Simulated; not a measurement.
# O7Tl2Mg2, a composed functional: a self-consistent calculation at fixed positions

Program: an electronic-structure code (development build), plane waves with its own PAW datasets. The cell is a known structure type with other elements put in, at an estimated volume. It was generated, and needn't be a real material.

## Input

Lengths are in Å, energies in eV and positions fractional. Keys for the starting density, mixing and convergence are left out.

```yaml
crystal:
  lattice:
    - [3.46516, 4.477235, 0.0]
    - [3.46516, -4.477235, 0.0]
    - [1.202185, 0.0, -4.865097]
  atoms:
    - { symbol: O, position: [0.395, 0.065, 0.292] }
    - { symbol: O, position: [0.935, 0.605, 0.708] }
    - { symbol: O, position: [0.605, 0.935, 0.708] }
    - { symbol: O, position: [0.065, 0.395, 0.292] }
    - { symbol: Tl, position: [0.23, 0.23, 0.108] }
    - { symbol: Tl, position: [0.77, 0.77, 0.892] }
    - { symbol: O, position: [0.406, 0.406, 0.761] }
    - { symbol: O, position: [0.594, 0.594, 0.239] }
    - { symbol: O, position: [0.0, 0.0, 0.0] }
    - { symbol: Mg, position: [0.303, 0.697, 0.5] }
    - { symbol: Mg, position: [0.697, 0.303, 0.5] }
kpoints:
  mp_grid: { grid: [4, 4, 4], shift: [0.0, 0.0, 0.5] }
magnetization:
  spin_polarized: false
scf:
  occupations: { method: fermi_dirac }
  lower_state_search: "off"
hamiltonian:
  pseudopotentials: { kind: paw }
  xc:
    exchange: { pbe: { weight: 1.0, kappa: 1.279, mu: 0.2249 } }
    correlation: lyp
basis:
  ecutwfc: 420
```

## Result

- Free energy: -30724.2692 eV per cell, -2793.1154 eV per atom (its zero depends on the PAW datasets)
- Energy extrapolated to zero smearing: -30724.1308 eV per cell
- Valence electrons: 88
- k-points at the start of the run: 20
- Spin: not polarised

Electrons near each atom are the smooth valence density's integral over a sphere (radii in Å: O 0.95, Tl 1.40, Mg 1.40). The spheres may overlap, only waves up to 11 Å⁻¹ are summed, and the values aren't ionic charges.

| Atom | Electrons |
|---|---|
| O 1 | 5.80 |
| O 2 | 5.80 |
| O 3 | 5.80 |
| O 4 | 5.80 |
| Tl 5 | 13.24 |
| Tl 6 | 13.24 |
| O 7 | 5.71 |
| O 8 | 5.71 |
| O 9 | 5.91 |
| Mg 10 | 9.13 |
| Mg 11 | 9.13 |

Long-wave Fourier components of the smooth valence density, as its integral over the cell times exp(-iG·r), in electrons:

| h k l | d, Å | Re | Im |
|---|---|---|---|
| 0 1 0 | 5.379 | -5.37 | 0.00 |
| 1 0 0 | 5.379 | -5.37 | 0.00 |
| 0 0 1 | 4.865 | -1.15 | 0.00 |
| 1 -1 0 | 4.477 | 11.4 | 0.00 |
| 0 1 1 | 4.011 | -3.98 | 0.00 |
| 1 0 1 | 4.011 | -3.98 | 0.00 |
| 1 1 0 | 3.364 | -10.1 | 0.00 |
| 0 1 -1 | 3.306 | 23.4 | 0.00 |
| 1 0 -1 | 3.306 | 23.4 | 0.00 |
| 1 -1 1 | 3.295 | 30.9 | 0.00 |
| 1 -1 -1 | 3.295 | 30.9 | 0.00 |
| 1 1 1 | 3.142 | -30.7 | 0.00 |
| 1 -2 0 | 2.728 | 8.00 | 0.00 |
| 2 -1 0 | 2.728 | 8.00 | 0.00 |

This state isn't known to be the ground state.
